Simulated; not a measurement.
# Nb2Ni6, PBEsol: a self-consistent calculation at fixed positions

Program: an electronic-structure code (development build), plane waves with its own PAW datasets. The cell is strained, with displaced atoms. It was generated, and needn't be a real material.

## Input

Lengths are in Å, energies in eV and positions fractional. Keys for the starting density, mixing and convergence are left out.

```yaml
crystal:
  lattice:
    - [-1.751095, 5.408659, 3.530991]
    - [3.587324, 0.024519, 0.005656]
    - [1.800132, 1.834459, -3.553308]
  atoms:
    - { symbol: Nb, position: [0.991855, 0.991699, 0.008646] }
    - { symbol: Nb, position: [0.505737, 0.989584, 0.503655] }
    - { symbol: Ni, position: [0.246252, 0.510359, 0.267432] }
    - { symbol: Ni, position: [0.745732, 0.510726, 0.733469] }
    - { symbol: Ni, position: [0.385311, 0.25871, 0.87864] }
    - { symbol: Ni, position: [0.876027, 0.259876, 0.399056] }
    - { symbol: Ni, position: [0.13426, 0.771982, 0.60475] }
    - { symbol: Ni, position: [0.640891, 0.785081, 0.108581] }
kpoints:
  mp_grid: { grid: [3, 6, 5], shift: [0.5, 0.0, 0.5] }
magnetization:
  spin_polarized: false
scf:
  occupations: { method: fermi_dirac }
  lower_state_search: "off"
hamiltonian:
  pseudopotentials: { kind: paw }
  xc: pbesol
basis:
  ecutwfc: 420
```

## Result

- Free energy: -43822.7855 eV per cell, -5477.8482 eV per atom (its zero depends on the PAW datasets)
- Energy extrapolated to zero smearing: -43822.7225 eV per cell
- Valence electrons: 134
- k-points at the start of the run: 46
- Spin: not polarised

Electrons near each atom are the smooth valence density's integral over a sphere (radii in Å: Nb 1.40, Ni 1.38). The spheres may overlap, only waves up to 11 Å⁻¹ are summed, and the values aren't ionic charges.

| Atom | Electrons |
|---|---|
| Nb 1 | 11.76 |
| Nb 2 | 11.82 |
| Ni 3 | 18.16 |
| Ni 4 | 18.28 |
| Ni 5 | 18.15 |
| Ni 6 | 18.28 |
| Ni 7 | 18.19 |
| Ni 8 | 18.29 |

Long-wave Fourier components of the smooth valence density, as the integral over the cell of the density times exp(-iG·r), in electrons:

| h k l | d, Å | Re | Im |
|---|---|---|---|
| 1 0 0 | 6.436 | -0.20 | 2.13 |
| 0 0 1 | 3.974 | -4.74 | 0.95 |
| 1 0 -1 | 3.550 | -12.8 | 5.74 |
| 1 0 1 | 3.234 | -17.9 | -0.91 |
| 2 0 0 | 3.218 | -16.0 | -0.94 |
| 0 1 0 | 3.206 | -10.1 | 2.32 |
| 1 -1 -1 | 3.197 | -9.82 | -2.54 |
| 0 1 1 | 3.151 | 5.44 | -0.50 |
| 1 -1 0 | 3.123 | -0.97 | 0.42 |
| 1 1 0 | 2.669 | -0.30 | 2.24 |
| 2 -1 -1 | 2.643 | -0.30 | 3.17 |
| 2 0 -1 | 2.639 | 4.13 | -1.21 |
| 1 1 1 | 2.566 | -13.3 | 7.29 |
| 2 -1 0 | 2.531 | -14.1 | 2.21 |

This state isn't known to be the ground state. Spin polarisation was switched off, and a magnetic state may lie much lower.
